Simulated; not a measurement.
# H4As2, a composed functional: a self-consistent calculation at fixed positions

Program: an electronic-structure code (development build), plane waves with its own PAW datasets. The cell is a known structure type with other elements put in, then strained and with its atoms displaced. It was generated, and needn't be a real material.

## Input

Lengths are in Å, energies in eV and positions fractional. Keys for the starting density, mixing and convergence are left out.

```yaml
crystal:
  lattice:
    - [3.130062, -0.077325, 0.024706]
    - [-0.077325, 3.384747, -0.098558]
    - [0.043629, -0.174045, 5.910828]
  atoms:
    - { symbol: H, position: [0.97905, 0.991773, 0.991837] }
    - { symbol: H, position: [0.488464, 0.518048, 0.003253] }
    - { symbol: H, position: [0.522777, 0.017047, 0.67326] }
    - { symbol: H, position: [0.983048, 0.477932, 0.336521] }
    - { symbol: As, position: [0.499542, 0.98685, 0.267553] }
    - { symbol: As, position: [0.010561, 0.488294, 0.730376] }
kpoints:
  mp_grid: { grid: [6, 5, 3], shift: [0.0, 0.0, 0.0] }
magnetization:
  spin_polarized: false
scf:
  occupations: { method: gaussian, width: 0.0513 }
  lower_state_search: "off"
hamiltonian:
  pseudopotentials: { kind: paw }
  xc: { exchange: r2scan, correlation: pbe }
basis:
  ecutwfc: 500
```

## Result

- Free energy: -9785.3962 eV per cell, -1630.8994 eV per atom (its zero depends on the PAW datasets)
- Energy extrapolated to zero smearing: -9785.3955 eV per cell
- Valence electrons: 34
- k-points at the start of the run: 46
- Spin: not polarised

Electrons near each atom are the smooth valence density's integral over a sphere (radii in Å: H 0.66, As 1.40). The spheres may overlap, only waves up to 11 Å⁻¹ are summed, and the values aren't ionic charges.

| Atom | Electrons |
|---|---|
| H 1 | 0.53 |
| H 2 | 0.53 |
| H 3 | 0.53 |
| H 4 | 0.52 |
| As 5 | 13.60 |
| As 6 | 13.60 |

Long-wave Fourier components of the smooth valence density, as its integral over the cell times exp(-iG·r), in electrons:

| h k l | d, Å | Re | Im |
|---|---|---|---|
| 0 0 1 | 5.903 | -2.15 | 0.03 |
| 0 1 0 | 3.377 | 0.00 | 0.05 |
| 1 0 0 | 3.127 | -0.03 | -0.49 |
| 0 1 -1 | 3.008 | -1.37 | 18.7 |
| 0 0 2 | 2.951 | -18.5 | -0.17 |
| 0 1 1 | 2.861 | 1.64 | -17.8 |
| 1 0 1 | 2.779 | 0.41 | 17.8 |
| 1 0 -1 | 2.748 | -0.72 | -17.5 |
| 1 -1 0 | 2.350 | -16.5 | 1.99 |
| 0 1 -2 | 2.289 | 0.18 | -2.90 |
| 1 1 0 | 2.243 | -15.8 | -0.66 |
| 1 -1 1 | 2.222 | 2.72 | -0.02 |
| 0 1 2 | 2.161 | -0.36 | 2.96 |
| 1 0 2 | 2.161 | -0.01 | -2.31 |

This state isn't known to be the ground state.
